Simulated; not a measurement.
# Cs2Cl4Ag2, PBE: a self-consistent calculation at fixed positions

Program: an electronic-structure code (development build), plane waves with its own PAW datasets. The cell is strained, with displaced atoms. It was generated, and needn't be a real material.

## Input

Lengths are in Å, energies in eV and positions fractional. Keys for the starting density, mixing and convergence are left out.

```yaml
crystal:
  lattice:
    - [4.321514, 0.052869, -0.012955]
    - [2.044716, -9.521379, -0.025747]
    - [0.016839, -0.011412, -5.666338]
  atoms:
    - { symbol: Cs, position: [0.609912, 0.822891, 0.71248] }
    - { symbol: Cs, position: [0.349701, 0.135031, 0.269223] }
    - { symbol: Cl, position: [0.242492, 0.566024, 0.78009] }
    - { symbol: Cl, position: [0.814748, 0.408318, 0.240919] }
    - { symbol: Ag, position: [0.837972, 0.40876, 0.735757] }
    - { symbol: Ag, position: [0.272983, 0.594009, 0.259084] }
    - { symbol: Cl, position: [0.91693, 0.131494, 0.736469] }
    - { symbol: Cl, position: [0.053821, 0.834749, 0.26717] }
kpoints:
  mp_grid: { grid: [4, 2, 3], shift: [0.0, 0.0, 0.5] }
magnetization:
  spin_polarized: false
scf:
  occupations: { method: fermi_dirac }
  lower_state_search: "off"
hamiltonian:
  pseudopotentials: { kind: paw }
  xc: pbe
basis:
  ecutwfc: 420
```

## Result

- Free energy: -30849.9548 eV per cell, -3856.2444 eV per atom (its zero depends on the PAW datasets)
- Energy extrapolated to zero smearing: -30849.9548 eV per cell
- Valence electrons: 84
- k-points at the start of the run: 14
- Spin: not polarised

Electrons near each atom are the smooth valence density's integral over a sphere (radii in Å: Cs 1.40, Cl 1.28, Ag 1.40). The spheres may overlap, only waves up to 11 Å⁻¹ are summed, and the values aren't ionic charges.

| Atom | Electrons |
|---|---|
| Cs 1 | 6.71 |
| Cs 2 | 6.70 |
| Cl 3 | 6.23 |
| Cl 4 | 6.20 |
| Ag 5 | 17.89 |
| Ag 6 | 17.97 |
| Cl 7 | 6.21 |
| Cl 8 | 6.28 |

Long-wave Fourier components of the smooth valence density, as its integral over the cell times exp(-iG·r), in electrons:

| h k l | d, Å | Re | Im |
|---|---|---|---|
| 0 1 0 | 9.546 | -25.3 | 1.29 |
| 0 0 1 | 5.666 | -4.41 | -0.22 |
| 0 1 1 | 4.881 | 11.1 | -1.11 |
| 0 1 -1 | 4.864 | -12.9 | 0.44 |
| 0 2 0 | 4.773 | 11.2 | -1.08 |
| 1 0 0 | 4.236 | 10.5 | -2.52 |
| 1 1 0 | 4.192 | 12.4 | -4.97 |
| 0 2 1 | 3.658 | -17.0 | 0.33 |
| 0 2 -1 | 3.643 | 18.5 | -2.55 |
| 1 -1 0 | 3.616 | -20.9 | 8.15 |
| 1 2 0 | 3.535 | -29.3 | 7.45 |
| 1 0 1 | 3.401 | -26.3 | 5.74 |
| 1 0 -1 | 3.385 | 25.8 | -7.81 |
| 1 1 1 | 3.381 | 21.2 | -5.59 |

This state isn't known to be the ground state.
